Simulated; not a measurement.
# Cl8Sm4, r2SCAN: a self-consistent calculation at fixed positions

Program: an electronic-structure code (development build), plane waves with its own PAW datasets. The cell is strained, with displaced atoms. It was generated, and needn't be a real material.

## Input

Lengths are in Å, energies in eV and positions fractional. Keys for the starting density, mixing and convergence are left out.

```yaml
crystal:
  lattice:
    - [9.146554, 0.016138, -0.040068]
    - [0.013546, 7.663246, -0.038637]
    - [-0.020045, -0.023028, 4.588318]
  atoms:
    - { symbol: Cl, position: [0.813656, 0.04233, 0.240286] }
    - { symbol: Cl, position: [0.184072, 0.946524, 0.684881] }
    - { symbol: Cl, position: [0.359508, 0.51215, 0.872125] }
    - { symbol: Cl, position: [0.640149, 0.515378, 0.259071] }
    - { symbol: Cl, position: [0.437477, 0.177597, 0.263736] }
    - { symbol: Cl, position: [0.581508, 0.811494, 0.710876] }
    - { symbol: Cl, position: [0.952777, 0.341514, 0.772268] }
    - { symbol: Cl, position: [0.069461, 0.624441, 0.216219] }
    - { symbol: Sm, position: [0.137735, 0.175754, 0.145457] }
    - { symbol: Sm, position: [0.894201, 0.723578, 0.788645] }
    - { symbol: Sm, position: [0.590315, 0.218803, 0.750251] }
    - { symbol: Sm, position: [0.360833, 0.823727, 0.28201] }
kpoints:
  mp_grid: { grid: [2, 3, 4], shift: [0.5, 0.5, 0.5] }
magnetization:
  spin_polarized: false
scf:
  occupations: { method: fermi_dirac }
  lower_state_search: standard
hamiltonian:
  pseudopotentials: { kind: paw }
  xc: r2scan
basis:
  ecutwfc: 500
```

## Result

- Free energy: -41708.7064 eV per cell, -3475.7255 eV per atom (its zero depends on the PAW datasets)
- Energy extrapolated to zero smearing: -41708.6053 eV per cell
- Valence electrons: 120
- k-points at the start of the run: 12
- Spin: not polarised

Electrons near each atom are the smooth valence density's integral over a sphere (radii in Å: Cl 1.28, Sm 1.40). The spheres may overlap, only waves up to 11 Å⁻¹ are summed, and the values aren't ionic charges.

| Atom | Electrons |
|---|---|
| Cl 1 | 6.20 |
| Cl 2 | 6.32 |
| Cl 3 | 6.23 |
| Cl 4 | 6.20 |
| Cl 5 | 6.38 |
| Cl 6 | 6.27 |
| Cl 7 | 6.27 |
| Cl 8 | 6.28 |
| Sm 9 | 13.74 |
| Sm 10 | 13.66 |
| Sm 11 | 13.67 |
| Sm 12 | 13.74 |

Long-wave Fourier components of the smooth valence density, as its integral over the cell times exp(-iG·r), in electrons:

| h k l | d, Å | Re | Im |
|---|---|---|---|
| 1 0 0 | 9.146 | -3.47 | -5.56 |
| 0 1 0 | 7.663 | 9.57 | 0.97 |
| 1 1 0 | 5.884 | -2.30 | -3.33 |
| 1 -1 0 | 5.864 | -3.69 | -12.3 |
| 0 0 1 | 4.588 | 9.47 | 0.17 |
| 2 0 0 | 4.573 | 8.76 | -1.24 |
| 1 0 -1 | 4.115 | 28.4 | -5.11 |
| 1 0 1 | 4.087 | -11.7 | -1.52 |
| 0 1 -1 | 3.954 | -3.05 | 0.77 |
| 2 1 0 | 3.933 | -32.7 | -6.98 |
| 2 -1 0 | 3.921 | 17.5 | 1.71 |
| 0 1 1 | 3.919 | -6.31 | -13.4 |
| 0 2 0 | 3.832 | -23.5 | -9.40 |
| 1 1 -1 | 3.642 | 15.3 | 7.06 |

This state isn't known to be the ground state.
